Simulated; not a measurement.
# SrCoO3, PBE0: a self-consistent calculation at fixed positions

Program: an electronic-structure code (development build), plane waves with its own PAW datasets. The cell matches entry 1551939 of the Crystallography Open Database, at 1.039 times its volume per atom.

## Input

Lengths are in Å, energies in eV and positions fractional. Keys for the starting density, mixing and convergence are left out.

```yaml
crystal:
  lattice:
    - [3.878309, 0.0, 0.0]
    - [0.0, 3.878309, 0.0]
    - [0.0, 0.0, 3.878309]
  atoms:
    - { symbol: Sr, position: [0.0, 0.0, 0.0] }
    - { symbol: Co, position: [0.5, 0.5, 0.5], spin: 3.0 }
    - { symbol: O, position: [0.5, 0.5, 0.0] }
    - { symbol: O, position: [0.0, 0.5, 0.5] }
    - { symbol: O, position: [0.5, 0.0, 0.5] }
kpoints:
  mp_grid: { grid: [5, 5, 5], shift: [0, 0, 0] }
magnetization:
  spin_polarized: true
scf:
  occupations: { method: fermi_dirac, width: 0.066 }
hamiltonian:
  pseudopotentials: { kind: paw }
  xc: pbe0
basis:
  ecutwfc: 420
```

## Result

- Free energy: -10373.5505 eV per cell, -2074.7101 eV per atom (its zero depends on the PAW datasets)
- Energy extrapolated to zero smearing: -10373.5493 eV per cell
- Valence electrons: 45
- k-points at the start of the run: 10
- Spin: collinear
- Total spin moment of the cell: about 3.0 μB

Electrons near each atom are the smooth valence density's integral over a sphere (radii in Å: Sr 1.40, Co 1.39, O 0.95). The spheres may overlap, only waves up to 11 Å⁻¹ are summed, and the values aren't ionic charges. The spin moments are the program's own, from other spheres that don't overlap.

| Atom | Electrons | Spin moment, μB |
|---|---|---|
| Sr 1 | 8.03 | 0.00 |
| Co 2 | 17.31 | 2.71 |
| O 3 | 5.68 | 0.11 |
| O 4 | 5.68 | 0.11 |
| O 5 | 5.67 | -0.08 |

Long-wave Fourier components of the smooth valence density, as its integral over the cell times exp(-iG·r), in electrons:

| h k l | d, Å | Re | Im |
|---|---|---|---|
| 0 0 1 | 3.878 | -12.7 | 0.00 |
| 0 1 0 | 3.878 | -12.7 | 0.00 |
| 1 0 0 | 3.878 | -12.7 | 0.00 |
| 0 1 1 | 2.742 | 11.5 | 0.00 |
| 0 1 -1 | 2.742 | 11.5 | 0.00 |
| 1 0 1 | 2.742 | 11.6 | 0.00 |
| 1 0 -1 | 2.742 | 11.4 | 0.00 |
| 1 1 0 | 2.742 | 11.5 | 0.00 |
| 1 -1 0 | 2.742 | 11.5 | 0.00 |
| 1 1 1 | 2.239 | 3.10 | 0.00 |
| 1 1 -1 | 2.239 | 3.16 | 0.00 |
| 1 -1 1 | 2.239 | 3.10 | 0.00 |
| 1 -1 -1 | 2.239 | 3.16 | 0.00 |
| 0 0 2 | 1.939 | 19.9 | 0.00 |

This state isn't known to be the ground state. A hybrid can settle in a wrong state on a partly filled d or f shell, so these values are doubtful.
